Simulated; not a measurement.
# Ba2Au4S4Se, r2SCAN: a self-consistent calculation at fixed positions

Program: an electronic-structure code (development build), plane waves with its own PAW datasets. The cell is a crystal's, with a point defect. It was generated, and needn't be a real material.

## Input

Lengths are in Å, energies in eV and positions fractional. Keys for the starting density, mixing and convergence are left out.

```yaml
crystal:
  lattice:
    - [0.00975, 6.691226, 0.003152]
    - [6.598618, 0.00975, -0.010446]
    - [3.314637, 3.347334, -6.647833]
  atoms:
    - { symbol: Ba, position: [0.358214, 0.625929, 0.753829] }
    - { symbol: Ba, position: [0.623021, 0.384786, 0.253064] }
    - { symbol: Au, position: [0.988226, 0.489888, 0.508729] }
    - { symbol: Au, position: [0.52197, 0.989098, 0.980063] }
    - { symbol: Au, position: [0.994162, 0.007588, 0.516845] }
    - { symbol: Au, position: [0.032775, 0.989023, 0.002158] }
    - { symbol: S, position: [0.135723, 0.413729, 0.236134] }
    - { symbol: S, position: [0.401013, 0.158713, 0.730273] }
    - { symbol: S, position: [0.866751, 0.629441, 0.773438] }
    - { symbol: S, position: [0.613537, 0.873121, 0.238294] }
    - { symbol: Se, position: [0.805669, 0.250507, 0.900744] }
kpoints:
  mp_grid: { grid: [3, 3, 3], shift: [0.5, 0.5, 0.0] }
magnetization:
  spin_polarized: false
scf:
  occupations: { method: fermi_dirac }
  lower_state_search: "off"
hamiltonian:
  pseudopotentials: { kind: paw }
  xc: r2scan
basis:
  ecutwfc: 500
```

## Result

- Free energy: -73690.8014 eV per cell, -6699.1638 eV per atom (its zero depends on the PAW datasets)
- Energy extrapolated to zero smearing: -73690.7941 eV per cell
- Valence electrons: 136
- k-points at the start of the run: 14
- Spin: not polarised

Electrons near each atom are the smooth valence density's integral over a sphere (radii in Å: Ba 1.40, Au 1.40, S 1.32, Se 1.40). The spheres may overlap, only waves up to 11 Å⁻¹ are summed, and the values aren't ionic charges.

| Atom | Electrons |
|---|---|
| Ba 1 | 7.30 |
| Ba 2 | 7.34 |
| Au 3 | 17.91 |
| Au 4 | 18.18 |
| Au 5 | 17.79 |
| Au 6 | 17.91 |
| S 7 | 5.38 |
| S 8 | 5.45 |
| S 9 | 5.54 |
| S 10 | 5.46 |
| Se 11 | 15.64 |

Long-wave Fourier components of the smooth valence density, as its integral over the cell times exp(-iG·r), in electrons:

| h k l | d, Å | Re | Im |
|---|---|---|---|
| 0 0 1 | 6.644 | 12.8 | 13.0 |
| 1 0 0 | 5.979 | 27.2 | 13.8 |
| 1 0 1 | 5.974 | -27.2 | 12.2 |
| 0 1 1 | 5.918 | 32.2 | -3.01 |
| 0 1 0 | 5.903 | 21.3 | -13.1 |
| 1 1 1 | 4.705 | 10.6 | 3.41 |
| 1 -1 0 | 4.691 | -13.5 | 4.51 |
| 1 1 2 | 3.843 | 12.1 | 0.41 |
| 1 -1 -1 | 3.838 | -11.3 | 9.68 |
| 1 1 0 | 3.837 | 7.45 | -5.02 |
| 1 -1 1 | 3.827 | -7.91 | -5.38 |
| 1 0 -1 | 3.695 | -22.0 | 4.31 |
| 1 0 2 | 3.692 | 23.1 | 1.41 |
| 0 1 2 | 3.683 | 43.7 | -3.71 |

This state isn't known to be the ground state.
